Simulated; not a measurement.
# As2Na6, a composed functional: a self-consistent calculation at fixed positions

Program: an electronic-structure code (development build), plane waves with its own PAW datasets. The cell is strained, with displaced atoms. It was generated, and needn't be a real material.

## Input

Lengths are in Å, energies in eV and positions fractional. Keys for the starting density, mixing and convergence are left out.

```yaml
crystal:
  lattice:
    - [5.020394, -0.025574, -0.040744]
    - [-2.532345, 4.32378, 0.026893]
    - [-0.071181, 0.013155, 8.359539]
  atoms:
    - { symbol: As, position: [0.34303, 0.647525, 0.268401] }
    - { symbol: As, position: [0.625734, 0.349018, 0.736107] }
    - { symbol: Na, position: [0.017141, 0.031756, 0.237057] }
    - { symbol: Na, position: [0.990541, 0.985861, 0.731887] }
    - { symbol: Na, position: [0.386841, 0.701041, 0.576763] }
    - { symbol: Na, position: [0.672161, 0.332621, 0.105991] }
    - { symbol: Na, position: [0.434979, 0.697198, 0.88984] }
    - { symbol: Na, position: [0.696785, 0.340833, 0.404859] }
kpoints:
  mp_grid: { grid: [4, 4, 2], shift: [0.5, 0.5, 0.0] }
magnetization:
  spin_polarized: false
scf:
  occupations: { method: fermi_dirac }
  lower_state_search: "off"
hamiltonian:
  pseudopotentials: { kind: paw }
  xc: { exchange: { rpbe: 0.74, slater: 0.26 }, correlation: lda }
basis:
  ecutwfc: 420
```

## Result

- Free energy: -18686.1153 eV per cell, -2335.7644 eV per atom (its zero depends on the PAW datasets)
- Energy extrapolated to zero smearing: -18686.1150 eV per cell
- Valence electrons: 84
- k-points at the start of the run: 16
- Spin: not polarised

Electrons near each atom are the smooth valence density's integral over a sphere (radii in Å: As 1.40, Na 1.40). The spheres may overlap, only waves up to 11 Å⁻¹ are summed, and the values aren't ionic charges.

| Atom | Electrons |
|---|---|
| As 1 | 14.12 |
| As 2 | 14.13 |
| Na 3 | 8.38 |
| Na 4 | 8.40 |
| Na 5 | 8.43 |
| Na 6 | 8.31 |
| Na 7 | 8.35 |
| Na 8 | 8.37 |

Long-wave Fourier components of the smooth valence density, as the integral over the cell of the density times exp(-iG·r), in electrons:

| h k l | d, Å | Re | Im |
|---|---|---|---|
| 0 0 1 | 8.359 | -4.52 | -0.64 |
| 1 -1 0 | 4.357 | -3.51 | 2.03 |
| 1 0 0 | 4.319 | -19.3 | 3.90 |
| 0 1 0 | 4.311 | -12.5 | 0.42 |
| 0 0 2 | 4.179 | -28.6 | -1.31 |
| 1 -1 -1 | 3.889 | -5.73 | -5.89 |
| 1 0 -1 | 3.857 | 7.75 | 6.78 |
| 1 -1 1 | 3.839 | 11.9 | 4.58 |
| 0 1 1 | 3.836 | 3.61 | 0.99 |
| 0 1 -1 | 3.827 | -0.22 | -3.36 |
| 1 0 1 | 3.817 | -7.15 | -3.51 |
| 1 -1 -2 | 3.041 | -6.15 | 3.40 |
| 1 0 -2 | 3.023 | -8.23 | 5.64 |
| 0 1 2 | 3.005 | -9.65 | -1.23 |

This state isn't known to be the ground state.
